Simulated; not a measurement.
# TaSe2Pb, a composed functional: a self-consistent calculation at fixed positions

Program: an electronic-structure code (development build), plane waves with its own PAW datasets. The cell is disordered. It was generated, and needn't be a real material.

## Input

Lengths are in Å, energies in eV and positions fractional. Keys for the starting density, mixing and convergence are left out.

```yaml
crystal:
  lattice:
    - [4.613284, -0.006178, -0.07318]
    - [-0.65412, 4.636698, -0.660081]
    - [-0.209298, 0.537558, 4.811764]
  atoms:
    - { symbol: Ta, position: [0.406689, 0.284255, 0.805418] }
    - { symbol: Se, position: [0.85217, 0.861865, 0.88312] }
    - { symbol: Se, position: [0.95218, 0.417022, 0.210815] }
    - { symbol: Pb, position: [0.499923, 0.785872, 0.361505] }
kpoints:
  mp_grid: { grid: [4, 4, 4], shift: [0.5, 0.5, 0.5] }
magnetization:
  spin_polarized: false
scf:
  occupations: { method: fermi_dirac }
  lower_state_search: "off"
hamiltonian:
  pseudopotentials: { kind: paw }
  xc: { exchange: { slater: 0.71, pbe: 0.29 }, correlation: pbe }
basis:
  ecutwfc: 420
```

## Result

- Free energy: -32075.2855 eV per cell, -8018.8214 eV per atom (its zero depends on the PAW datasets)
- Energy extrapolated to zero smearing: -32075.2158 eV per cell
- Valence electrons: 59
- k-points at the start of the run: 32
- Spin: not polarised

Electrons near each atom are the smooth valence density's integral over a sphere (radii in Å: Ta 1.40, Se 1.40, Pb 1.40). The spheres may overlap, only waves up to 11 Å⁻¹ are summed, and the values aren't ionic charges.

| Atom | Electrons |
|---|---|
| Ta 1 | 10.67 |
| Se 2 | 14.85 |
| Se 3 | 14.83 |
| Pb 4 | 11.98 |

Long-wave Fourier components of the smooth valence density, as the integral over the cell of the density times exp(-iG·r), in electrons:

| h k l | d, Å | Re | Im |
|---|---|---|---|
| 0 0 1 | 4.835 | 9.71 | -3.20 |
| 0 1 0 | 4.682 | -2.60 | 4.53 |
| 1 0 0 | 4.561 | 2.59 | 9.41 |
| 1 -1 0 | 3.521 | 3.74 | 6.46 |
| 1 0 -1 | 3.427 | 10.4 | 11.9 |
| 0 1 -1 | 3.419 | 0.03 | -14.6 |
| 0 1 1 | 3.310 | 2.56 | 9.39 |
| 1 0 1 | 3.218 | 11.5 | 0.95 |
| 1 1 0 | 3.061 | -14.0 | 1.36 |
| 1 -1 -1 | 2.880 | -3.28 | -27.2 |
| 1 -1 1 | 2.814 | 18.5 | 17.2 |
| 1 1 -1 | 2.664 | 20.2 | 6.98 |
| 1 1 1 | 2.515 | -24.9 | 14.8 |
| 0 0 2 | 2.418 | -11.8 | 13.5 |

This state isn't known to be the ground state.
